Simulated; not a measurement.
# GeGd2, r2SCAN +U with spin-orbit coupling: a self-consistent calculation at fixed positions

Program: an electronic-structure code (development build), plane waves with its own PAW datasets. The cell is a known structure type with other elements put in, then strained and with its atoms displaced. It was generated, and needn't be a real material.

## Input

Lengths are in Å, energies in eV and positions fractional. Keys for the starting density, mixing and convergence are left out.

```yaml
crystal:
  lattice:
    - [1.838269, 3.253892, 0.017467]
    - [-1.815517, 3.240757, -0.011962]
    - [0.045237, 0.004886, 5.599588]
  atoms:
    - { symbol: Ge, position: [0.941349, 0.029156, 0.011321] }
    - { symbol: Gd, position: [0.347189, 0.331762, 0.728173], spin: 7, spin_axis: [0.00808, 0.00087, 0.99997] }
    - { symbol: Gd, position: [0.64434, 0.676499, 0.254094], spin: 7, spin_axis: [0.00808, 0.00087, 0.99997] }
kpoints:
  mp_grid: { grid: [6, 6, 3], shift: [0.0, 0.5, 0.5] }
magnetization:
  noncollinear: true
  spin_orbit: true
scf:
  occupations: { method: fermi_dirac }
hamiltonian:
  pseudopotentials: { kind: paw_fr }
  xc: r2scan
  hubbard:
    projectors: all-electron-ortho-atomic
    sites: [{ species: Gd, l: f, u_eff: 2.62 }]
basis:
  ecutwfc: 500
```

## Result

- Free energy: -22954.1137 eV per cell, -7651.3712 eV per atom (its zero depends on the PAW datasets)
- Energy extrapolated to zero smearing: -22954.0920 eV per cell
- Valence electrons: 50
- k-points at the start of the run: 108
- Spin: spinor wavefunctions
- Total spin moment of the cell: about (0.1, 0.0, 15.8) μB

Electrons near each atom are the smooth valence density's integral over a sphere (radii in Å: Ge 1.40, Gd 1.40). The spheres may overlap, only waves up to 11 Å⁻¹ are summed, and the values aren't ionic charges. The spin moments are the program's own, under a smooth weight round each atom that overlaps its neighbours', so an atom can show some of a neighbour's spin and they needn't add up to the total.

| Atom | Electrons | Spin moment (x, y, z), μB |
|---|---|---|
| Ge 1 | 13.83 | 0.00, 0.00, 0.03 |
| Gd 2 | 15.98 | 0.06, 0.01, 6.99 |
| Gd 3 | 16.14 | 0.06, 0.01, 6.96 |

Eigenvalues of the Hubbard occupation matrices (spin and orbital together):

- Gd 2 4f: 0.00 0.00 0.00 0.00 0.00 0.01 0.01 1.00 1.00 1.00 1.00 1.00 1.00 1.00
- Gd 3 4f: 0.00 0.00 0.00 0.00 0.01 0.01 0.01 1.00 1.00 1.00 1.00 1.00 1.00 1.00

Long-wave Fourier components of the smooth valence density, as its integral over the cell times exp(-iG·r), in electrons:

| h k l | d, Å | Re | Im |
|---|---|---|---|
| 0 0 1 | 5.599 | 10.1 | -1.05 |
| 1 1 0 | 3.247 | 0.49 | 1.88 |
| 1 0 0 | 3.194 | -3.56 | 3.37 |
| 0 1 0 | 3.175 | -0.26 | -1.57 |
| 1 1 1 | 2.811 | -7.60 | 0.12 |
| 1 1 -1 | 2.807 | 27.4 | 1.43 |
| 0 0 2 | 2.800 | -9.96 | -3.48 |
| 1 0 1 | 2.792 | 25.4 | 4.15 |
| 0 1 -1 | 2.777 | -7.04 | 0.28 |
| 1 0 -1 | 2.757 | -6.12 | 4.39 |
| 0 1 1 | 2.746 | 26.5 | -1.86 |
| 1 1 2 | 2.122 | 15.7 | 1.24 |
| 1 0 2 | 2.121 | 13.7 | 2.60 |
| 1 1 -2 | 2.119 | 11.0 | 2.03 |

This state isn't known to be the ground state.
